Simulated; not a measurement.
# TiCs2Cl5, a composed functional: a self-consistent calculation at fixed positions

Program: an electronic-structure code (development build), plane waves with its own PAW datasets. The cell is a crystal's, with a point defect. It was generated, and needn't be a real material.

## Input

Lengths are in Å, energies in eV and positions fractional. Keys for the starting density, mixing and convergence are left out.

```yaml
crystal:
  lattice:
    - [0.006457, 5.197203, 5.051044]
    - [5.05716, -0.076757, 5.134258]
    - [5.060725, 5.283982, -0.080322]
  atoms:
    - { symbol: Ti, position: [0.020166, 0.99361, 0.969371] }
    - { symbol: Cs, position: [0.236908, 0.260176, 0.25094] }
    - { symbol: Cs, position: [0.754132, 0.737142, 0.752448] }
    - { symbol: Cl, position: [0.780117, 0.203508, 0.24149] }
    - { symbol: Cl, position: [0.243018, 0.7617, 0.216741] }
    - { symbol: Cl, position: [0.254796, 0.76669, 0.750322] }
    - { symbol: Cl, position: [0.766103, 0.226852, 0.791974] }
    - { symbol: Cl, position: [0.77877, 0.727776, 0.243434] }
kpoints:
  mp_grid: { grid: [3, 3, 3], shift: [0.0, 0.0, 0.0] }
magnetization:
  spin_polarized: false
scf:
  occupations: { method: fermi_dirac, width: 0.0196 }
  lower_state_search: "off"
hamiltonian:
  pseudopotentials: { kind: paw }
  xc: { exchange: { rpw86: 0.76, slater: 0.24 }, correlation: pbe }
basis:
  ecutwfc: 420
```

## Result

- Free energy: -19218.5963 eV per cell, -2402.3245 eV per atom (its zero depends on the PAW datasets)
- Energy extrapolated to zero smearing: -19218.5809 eV per cell
- Valence electrons: 65
- k-points at the start of the run: 14
- Spin: not polarised

Electrons near each atom are the smooth valence density's integral over a sphere (radii in Å: Ti 1.40, Cs 1.40, Cl 1.28). The spheres may overlap, only waves up to 11 Å⁻¹ are summed, and the values aren't ionic charges.

| Atom | Electrons |
|---|---|
| Ti 1 | 10.89 |
| Cs 2 | 6.66 |
| Cs 3 | 6.66 |
| Cl 4 | 6.20 |
| Cl 5 | 6.20 |
| Cl 6 | 6.24 |
| Cl 7 | 6.24 |
| Cl 8 | 6.16 |

Long-wave Fourier components of the smooth valence density, as its integral over the cell times exp(-iG·r), in electrons:

| h k l | d, Å | Re | Im |
|---|---|---|---|
| 0 0 1 | 6.014 | 13.4 | -4.45 |
| 0 1 0 | 6.008 | 12.0 | 6.78 |
| 1 1 1 | 5.894 | 14.3 | 7.04 |
| 1 0 0 | 5.884 | 13.6 | 4.66 |
| 1 0 1 | 5.277 | 3.77 | -0.72 |
| 1 1 0 | 5.131 | 14.7 | -1.10 |
| 0 1 1 | 5.056 | 3.39 | 2.06 |
| 0 1 -1 | 3.738 | 12.7 | -1.41 |
| 1 1 2 | 3.654 | 3.76 | 2.78 |
| 1 -1 0 | 3.647 | 3.40 | -0.33 |
| 2 1 1 | 3.622 | 12.3 | 0.72 |
| 1 2 1 | 3.602 | 12.4 | 0.27 |
| 1 0 -1 | 3.600 | 11.7 | -0.08 |
| 1 0 2 | 3.191 | 2.31 | -1.55 |

This state isn't known to be the ground state.
